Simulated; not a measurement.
# WHo2Cl6, PBE: a self-consistent calculation at fixed positions

Program: an electronic-structure code (development build), plane waves with its own PAW datasets. The cell is a known structure type with other elements put in, then strained and with its atoms displaced. It was generated, and needn't be a real material.

## Input

Lengths are in Å, energies in eV and positions fractional. Keys for the starting density, mixing and convergence are left out.

```yaml
crystal:
  lattice:
    - [0.045397, 4.7116, 4.645579]
    - [5.060337, -0.121142, 4.812118]
    - [4.899106, 4.716906, 0.04009]
  atoms:
    - { symbol: W, position: [0.003129, 0.996581, 0.989846] }
    - { symbol: Ho, position: [0.244864, 0.217296, 0.273684] }
    - { symbol: Ho, position: [0.738149, 0.719023, 0.760992] }
    - { symbol: Cl, position: [0.268059, 0.771748, 0.707303] }
    - { symbol: Cl, position: [0.78861, 0.274357, 0.770223] }
    - { symbol: Cl, position: [0.79291, 0.246306, 0.282683] }
    - { symbol: Cl, position: [0.271708, 0.752293, 0.223881] }
    - { symbol: Cl, position: [0.798775, 0.743247, 0.229643] }
    - { symbol: Cl, position: [0.20488, 0.26979, 0.7238] }
kpoints:
  mp_grid: { grid: [4, 3, 4], shift: [0.0, 0.0, 0.0] }
magnetization:
  spin_polarized: false
scf:
  occupations: { method: fermi_dirac }
  lower_state_search: "off"
hamiltonian:
  pseudopotentials: { kind: paw }
  xc: pbe
basis:
  ecutwfc: 420
```

## Result

- Free energy: -39504.6205 eV per cell, -4389.4023 eV per atom (its zero depends on the PAW datasets)
- Energy extrapolated to zero smearing: -39503.8241 eV per cell
- Valence electrons: 98
- k-points at the start of the run: 26
- Spin: not polarised

Electrons near each atom are the smooth valence density's integral over a sphere (radii in Å: W 1.40, Ho 1.40, Cl 1.28). The spheres may overlap, only waves up to 11 Å⁻¹ are summed, and the values aren't ionic charges.

| Atom | Electrons |
|---|---|
| W 1 | 13.01 |
| Ho 2 | 18.85 |
| Ho 3 | 18.84 |
| Cl 4 | 6.24 |
| Cl 5 | 6.53 |
| Cl 6 | 6.20 |
| Cl 7 | 6.29 |
| Cl 8 | 6.43 |
| Cl 9 | 6.40 |

Long-wave Fourier components of the smooth valence density, as its integral over the cell times exp(-iG·r), in electrons:

| h k l | d, Å | Re | Im |
|---|---|---|---|
| 0 1 0 | 5.727 | 10.8 | 0.31 |
| 1 1 1 | 5.537 | 16.2 | 1.04 |
| 0 0 1 | 5.482 | 8.55 | 0.79 |
| 1 0 0 | 5.467 | 15.3 | -0.60 |
| 0 1 1 | 4.953 | -12.7 | -1.47 |
| 1 0 1 | 4.773 | -13.5 | 3.88 |
| 1 1 0 | 4.704 | -12.1 | -13.5 |
| 1 2 1 | 3.485 | 27.7 | 10.1 |
| 1 -1 0 | 3.477 | 29.2 | -2.49 |
| 1 1 2 | 3.398 | 30.8 | 7.19 |
| 0 1 -1 | 3.395 | 28.0 | 10.4 |
| 1 0 -1 | 3.341 | 29.4 | 5.48 |
| 2 1 1 | 3.308 | 29.7 | 5.82 |
| 0 2 1 | 3.026 | 5.71 | 1.23 |

This state isn't known to be the ground state.
